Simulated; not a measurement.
# Na2O8V2Ca2, PBE: a self-consistent calculation at fixed positions

Program: an electronic-structure code (development build), plane waves with its own PAW datasets. The cell is strained, with displaced atoms. It was generated, and needn't be a real material.

## Input

Lengths are in Å, energies in eV and positions fractional. Keys for the starting density, mixing and convergence are left out.

```yaml
crystal:
  lattice:
    - [2.98640751, 4.68716899, 0.00924676]
    - [2.96831591, -4.6757139, -0.00256111]
    - [-0.00812775, -0.00908906, -7.23673441]
  atoms:
    - { symbol: Na, position: [0.50345518, 0.50466101, 0.0016527] }
    - { symbol: Na, position: [0.50484243, 0.50442555, 0.5053795] }
    - { symbol: O, position: [0.24978581, 0.74248553, 0.42937543] }
    - { symbol: O, position: [0.77372527, 0.25911825, 0.95089027] }
    - { symbol: O, position: [0.78060386, 0.26695626, 0.55402137] }
    - { symbol: O, position: [0.26600998, 0.75466759, 0.06313996] }
    - { symbol: O, position: [0.71557432, 0.82144119, 0.76158219] }
    - { symbol: O, position: [0.28084747, 0.16603149, 0.25251068] }
    - { symbol: O, position: [0.81640537, 0.71077042, 0.26480532] }
    - { symbol: O, position: [0.17167183, 0.29285637, 0.7359529] }
    - { symbol: V, position: [0.84712584, 0.16178509, 0.75395695] }
    - { symbol: V, position: [0.16349146, 0.83732938, 0.25114402] }
    - { symbol: Ca, position: [0.18814847, 0.82486504, 0.75493848] }
    - { symbol: Ca, position: [0.83343556, 0.18228424, 0.23625528] }
kpoints:
  mp_grid: { grid: [4, 4, 3], shift: [0.0, 0.0, 0.0] }
magnetization:
  spin_polarized: false
scf:
  occupations: { method: fermi_dirac, width: 0.0123 }
  lower_state_search: "off"
hamiltonian:
  pseudopotentials: { kind: paw }
  xc: pbe
basis:
  ecutwfc: 420
```

## Result

- Free energy: -16984.8368 eV per cell, -1213.2026 eV per atom (its zero depends on the PAW datasets)
- Energy extrapolated to zero smearing: -16984.8368 eV per cell
- Valence electrons: 112
- k-points at the start of the run: 26
- Spin: not polarised

Electrons near each atom are the smooth valence density's integral over a sphere (radii in Å: Na 1.40, O 0.95, V 1.40, Ca 1.40). The spheres may overlap, only waves up to 11 Å⁻¹ are summed, and the values aren't ionic charges.

| Atom | Electrons |
|---|---|
| Na 1 | 8.34 |
| Na 2 | 8.36 |
| O 3 | 5.91 |
| O 4 | 5.82 |
| O 5 | 5.75 |
| O 6 | 5.83 |
| O 7 | 5.71 |
| O 8 | 5.76 |
| O 9 | 5.68 |
| O 10 | 5.77 |
| V 11 | 15.72 |
| V 12 | 16.16 |
| Ca 13 | 8.34 |
| Ca 14 | 8.46 |

Long-wave Fourier components of the smooth valence density, as its integral over the cell times exp(-iG·r), in electrons:

| h k l | d, Å | Re | Im |
|---|---|---|---|
| 0 0 1 | 7.237 | 0.66 | -0.94 |
| 1 0 0 | 5.033 | 6.58 | -0.30 |
| 0 1 0 | 5.016 | 3.40 | 0.63 |
| 1 -1 0 | 4.681 | -7.61 | 2.56 |
| 1 0 -1 | 4.138 | 11.8 | 0.38 |
| 1 0 1 | 4.126 | -13.2 | 1.45 |
| 0 1 -1 | 4.123 | -11.3 | 0.43 |
| 0 1 1 | 4.121 | 14.2 | -0.73 |
| 1 -1 -1 | 3.935 | 19.1 | 0.05 |
| 1 -1 1 | 3.926 | -21.5 | 2.17 |
| 0 0 2 | 3.618 | -21.8 | 0.25 |
| 1 1 0 | 2.977 | 41.0 | -5.55 |
| 1 0 -2 | 2.942 | -27.6 | 1.52 |
| 0 1 -2 | 2.935 | -25.6 | -1.77 |

This state isn't known to be the ground state.
